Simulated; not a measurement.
# CV4Se8, a composed functional: a self-consistent calculation at fixed positions

Program: an electronic-structure code (development build), plane waves with its own PAW datasets. The cell is a known structure type with other elements put in, then strained and with its atoms displaced. It was generated, and needn't be a real material.

## Input

Lengths are in Å, energies in eV and positions fractional. Keys for the starting density, mixing and convergence are left out.

```yaml
crystal:
  lattice:
    - [0.069093, 4.996453, 4.697264]
    - [5.025425, -0.029213, 4.795569]
    - [5.057927, 5.127259, -0.061714]
  atoms:
    - { symbol: C, position: [0.013376, 0.991017, 0.98535] }
    - { symbol: V, position: [0.624011, 0.557985, 0.628504] }
    - { symbol: V, position: [0.183382, 0.59338, 0.616417] }
    - { symbol: V, position: [0.606951, 0.612592, 0.160742] }
    - { symbol: V, position: [0.599131, 0.179695, 0.585034] }
    - { symbol: Se, position: [0.363104, 0.325795, 0.38878] }
    - { symbol: Se, position: [0.882889, 0.378392, 0.371553] }
    - { symbol: Se, position: [0.336346, 0.405906, 0.90334] }
    - { symbol: Se, position: [0.389012, 0.914884, 0.355884] }
    - { symbol: Se, position: [0.866, 0.875244, 0.859608] }
    - { symbol: Se, position: [0.410766, 0.862578, 0.878142] }
    - { symbol: Se, position: [0.862034, 0.843488, 0.420416] }
    - { symbol: Se, position: [0.849903, 0.400639, 0.88871] }
kpoints:
  mp_grid: { grid: [3, 3, 3], shift: [0.0, 0.5, 0.5] }
magnetization:
  spin_polarized: false
scf:
  occupations: { method: fermi_dirac }
  lower_state_search: "off"
hamiltonian:
  pseudopotentials: { kind: paw }
  xc:
    exchange: { pbe: { weight: 1.0, kappa: 1.29, mu: 0.1124 } }
    correlation: lyp
basis:
  ecutwfc: 420
```

## Result

- Free energy: -55066.8092 eV per cell, -4235.9084 eV per atom (its zero depends on the PAW datasets)
- Energy extrapolated to zero smearing: -55066.6138 eV per cell
- Valence electrons: 184
- k-points at the start of the run: 14
- Spin: not polarised

Electrons near each atom are the smooth valence density's integral over a sphere (radii in Å: C 1.06, V 1.40, Se 1.40). The spheres may overlap, only waves up to 11 Å⁻¹ are summed, and the values aren't ionic charges.

| Atom | Electrons |
|---|---|
| C 1 | 3.26 |
| V 2 | 12.68 |
| V 3 | 12.35 |
| V 4 | 12.39 |
| V 5 | 12.51 |
| Se 6 | 15.22 |
| Se 7 | 15.36 |
| Se 8 | 15.31 |
| Se 9 | 15.00 |
| Se 10 | 15.05 |
| Se 11 | 15.11 |
| Se 12 | 15.02 |
| Se 13 | 15.11 |

Long-wave Fourier components of the smooth valence density, as its integral over the cell times exp(-iG·r), in electrons:

| h k l | d, Å | Re | Im |
|---|---|---|---|
| 0 0 1 | 5.798 | -16.8 | 12.8 |
| 0 1 0 | 5.753 | -21.0 | 8.75 |
| 1 1 1 | 5.702 | -14.3 | -9.55 |
| 1 0 0 | 5.600 | -20.0 | 13.6 |
| 1 0 1 | 5.074 | 3.09 | 0.84 |
| 0 1 1 | 5.006 | -3.69 | 2.56 |
| 1 1 0 | 4.775 | -4.27 | 0.18 |
| 1 1 2 | 3.600 | 4.27 | -2.55 |
| 0 1 -1 | 3.535 | 4.70 | 11.7 |
| 1 -1 0 | 3.528 | 4.14 | -3.51 |
| 1 2 1 | 3.469 | 8.70 | -6.43 |
| 1 0 -1 | 3.442 | 5.02 | -4.24 |
| 2 1 1 | 3.422 | 5.29 | 1.75 |
| 1 0 2 | 3.082 | 9.87 | 12.6 |

This state isn't known to be the ground state.
